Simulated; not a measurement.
# Ir2B3Ce, PBE: a self-consistent calculation at fixed positions

Program: an electronic-structure code (development build), plane waves with its own PAW datasets. The cell is a known structure type with other elements put in, then strained and with its atoms displaced. It was generated, and needn't be a real material.

## Input

Lengths are in Å, energies in eV and positions fractional. Keys for the starting density, mixing and convergence are left out.

```yaml
crystal:
  lattice:
    - [0.005712, 3.804594, -0.001056]
    - [3.796473, 0.005712, -0.003239]
    - [1.905451, 1.906574, -5.128928]
  atoms:
    - { symbol: Ir, position: [0.740337, 0.238024, 0.50512] }
    - { symbol: Ir, position: [0.252003, 0.764961, 0.502859] }
    - { symbol: B, position: [0.028169, 0.004173, 0.997263] }
    - { symbol: B, position: [0.150839, 0.137598, 0.716647] }
    - { symbol: B, position: [0.862553, 0.844678, 0.290821] }
    - { symbol: Ce, position: [0.488967, 0.504001, 0.988369] }
kpoints:
  mp_grid: { grid: [5, 5, 4], shift: [0.5, 0.0, 0.0] }
magnetization:
  spin_polarized: false
scf:
  occupations: { method: fermi_dirac }
  lower_state_search: "off"
hamiltonian:
  pseudopotentials: { kind: paw }
  xc: pbe
basis:
  ecutwfc: 420
```

## Result

- Free energy: -30915.9086 eV per cell, -5152.6514 eV per atom (its zero depends on the PAW datasets)
- Energy extrapolated to zero smearing: -30915.8352 eV per cell
- Valence electrons: 55
- k-points at the start of the run: 51
- Spin: not polarised

Electrons near each atom are the smooth valence density's integral over a sphere (radii in Å: Ir 1.40, B 1.15, Ce 1.40). The spheres may overlap, only waves up to 11 Å⁻¹ are summed, and the values aren't ionic charges.

| Atom | Electrons |
|---|---|
| Ir 1 | 16.43 |
| Ir 2 | 16.43 |
| B 3 | 3.66 |
| B 4 | 3.65 |
| B 5 | 3.50 |
| Ce 6 | 9.42 |

Long-wave Fourier components of the smooth valence density, as its integral over the cell times exp(-iG·r), in electrons:

| h k l | d, Å | Re | Im |
|---|---|---|---|
| 0 0 1 | 5.127 | -18.3 | 1.40 |
| 1 0 1 | 3.568 | -1.12 | -1.30 |
| 1 0 0 | 3.566 | -2.72 | -0.88 |
| 0 1 1 | 3.562 | -3.58 | -0.16 |
| 0 1 0 | 3.558 | 0.06 | 0.20 |
| 1 1 1 | 2.691 | -10.3 | 0.36 |
| 1 -1 0 | 2.683 | -10.4 | -0.69 |
| 0 0 2 | 2.563 | 19.0 | -0.22 |
| 1 0 2 | 2.543 | -4.27 | -0.67 |
| 0 1 2 | 2.542 | -2.77 | -0.45 |
| 1 0 -1 | 2.542 | -3.27 | -0.15 |
| 0 1 -1 | 2.538 | -5.47 | 0.09 |
| 1 1 2 | 2.385 | 18.3 | -0.17 |
| 1 1 0 | 2.381 | 18.2 | 0.12 |

This state isn't known to be the ground state.
